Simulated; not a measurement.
# F6NiSn, PBE: a self-consistent calculation at fixed positions

Program: an electronic-structure code (development build), plane waves with its own PAW datasets. The cell is a known structure type with other elements put in, then strained and with its atoms displaced. It was generated, and needn't be a real material.

## Input

Lengths are in Å, energies in eV and positions fractional. Keys for the starting density, mixing and convergence are left out.

```yaml
crystal:
  lattice:
    - [2.401671, 4.243419, -0.092661]
    - [-2.575582, 4.343827, 0.028388]
    - [-2.626312, 1.448086, 4.483825]
  atoms:
    - { symbol: F, position: [0.431095, 0.550717, 0.249288] }
    - { symbol: F, position: [0.013899, 0.181446, 0.256711] }
    - { symbol: F, position: [0.803329, 0.757323, 0.257364] }
    - { symbol: F, position: [0.562577, 0.467134, 0.741977] }
    - { symbol: F, position: [0.968935, 0.831006, 0.748885] }
    - { symbol: F, position: [0.198562, 0.223735, 0.748314] }
    - { symbol: Ni, position: [0.4832, 0.013959, 0.489782] }
    - { symbol: Sn, position: [0.992606, 0.009154, 0.992453] }
kpoints:
  mp_grid: { grid: [5, 5, 4], shift: [0.0, 0.0, 0.5] }
magnetization:
  spin_polarized: false
scf:
  occupations: { method: fermi_dirac }
  lower_state_search: "off"
hamiltonian:
  pseudopotentials: { kind: paw }
  xc: pbe
basis:
  ecutwfc: 420
```

## Result

- Free energy: -16711.7970 eV per cell, -2088.9746 eV per atom (its zero depends on the PAW datasets)
- Energy extrapolated to zero smearing: -16711.6549 eV per cell
- Valence electrons: 74
- k-points at the start of the run: 50
- Spin: not polarised

Electrons near each atom are the smooth valence density's integral over a sphere (radii in Å: F 0.96, Ni 1.38, Sn 1.40). The spheres may overlap, only waves up to 11 Å⁻¹ are summed, and the values aren't ionic charges.

| Atom | Electrons |
|---|---|
| F 1 | 6.73 |
| F 2 | 6.70 |
| F 3 | 6.70 |
| F 4 | 6.75 |
| F 5 | 6.72 |
| F 6 | 6.74 |
| Ni 7 | 16.83 |
| Sn 8 | 13.18 |

Long-wave Fourier components of the smooth valence density, as the integral over the cell of the density times exp(-iG·r), in electrons:

| h k l | d, Å | Re | Im |
|---|---|---|---|
| 0 0 1 | 4.430 | -6.01 | -0.50 |
| 0 1 1 | 4.203 | -0.50 | 1.31 |
| 1 1 0 | 4.103 | -0.17 | -1.35 |
| 1 0 0 | 3.970 | -0.26 | -0.71 |
| 1 0 -1 | 3.650 | 18.6 | 0.52 |
| 0 1 0 | 3.599 | 18.6 | -1.25 |
| 1 1 1 | 3.578 | 18.9 | 1.71 |
| 0 1 2 | 2.692 | 24.0 | 1.06 |
| 1 1 -1 | 2.648 | 23.5 | -0.89 |
| 1 0 1 | 2.551 | 23.0 | 2.30 |
| 1 2 1 | 2.524 | 5.49 | -0.80 |
| 1 -1 -1 | 2.485 | 6.54 | 0.67 |
| 2 1 0 | 2.436 | 5.78 | 1.67 |
| 1 0 -2 | 2.302 | -8.70 | -1.19 |

This state isn't known to be the ground state. Spin polarisation was switched off, and a magnetic state may lie much lower.
